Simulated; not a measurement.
# Se4TiZr, PBE: a self-consistent calculation at fixed positions

Program: an electronic-structure code (development build), plane waves with its own PAW datasets. The cell is strained, with displaced atoms. It was generated, and needn't be a real material.

## Input

Lengths are in Å, energies in eV and positions fractional. Keys for the starting density, mixing and convergence are left out.

```yaml
crystal:
  lattice:
    - [6.246834, -0.015346, -0.00016]
    - [-0.00923, 3.755766, 0.000866]
    - [-0.000163, 0.001464, 6.376132]
  atoms:
    - { symbol: Se, position: [0.281306, 0.001652, 0.341848] }
    - { symbol: Se, position: [0.717636, 0.962553, 0.648804] }
    - { symbol: Ti, position: [0.000599, 0.994586, 0.004477] }
    - { symbol: Se, position: [0.286437, 0.537028, 0.827871] }
    - { symbol: Se, position: [0.72825, 0.502158, 0.187674] }
    - { symbol: Zr, position: [0.99626, 0.533539, 0.469683] }
kpoints:
  mp_grid: { grid: [3, 5, 3], shift: [0.5, 0.0, 0.5] }
magnetization:
  spin_polarized: false
scf:
  occupations: { method: fermi_dirac }
  lower_state_search: "off"
hamiltonian:
  pseudopotentials: { kind: paw }
  xc: pbe
basis:
  ecutwfc: 420
```

## Result

- Free energy: -28565.7471 eV per cell, -4760.9578 eV per atom (its zero depends on the PAW datasets)
- Energy extrapolated to zero smearing: -28565.7230 eV per cell
- Valence electrons: 88
- k-points at the start of the run: 23
- Spin: not polarised

Electrons near each atom are the smooth valence density's integral over a sphere (radii in Å: Se 1.40, Ti 1.40, Zr 1.40). The spheres may overlap, only waves up to 11 Å⁻¹ are summed, and the values aren't ionic charges.

| Atom | Electrons |
|---|---|
| Se 1 | 14.99 |
| Se 2 | 14.93 |
| Ti 3 | 10.46 |
| Se 4 | 14.85 |
| Se 5 | 15.03 |
| Zr 6 | 10.02 |

Long-wave Fourier components of the smooth valence density, as its integral over the cell times exp(-iG·r), in electrons:

| h k l | d, Å | Re | Im |
|---|---|---|---|
| 0 0 1 | 6.376 | -3.50 | -3.23 |
| 1 0 0 | 6.247 | 9.15 | 0.40 |
| 1 0 -1 | 4.462 | -0.34 | 0.90 |
| 1 0 1 | 4.462 | 4.06 | -4.77 |
| 0 1 0 | 3.756 | 1.21 | 7.63 |
| 0 1 1 | 3.237 | -12.8 | -0.18 |
| 0 1 -1 | 3.235 | -4.52 | -2.39 |
| 1 -1 0 | 3.226 | 1.33 | -1.58 |
| 1 1 0 | 3.212 | 0.65 | -0.48 |
| 0 0 2 | 3.188 | -8.90 | 2.87 |
| 2 0 0 | 3.123 | -28.0 | 2.02 |
| 1 -1 -1 | 2.879 | 50.1 | 0.13 |
| 1 -1 1 | 2.878 | -22.9 | 2.66 |
| 1 1 1 | 2.869 | -15.5 | 1.60 |

This state isn't known to be the ground state.
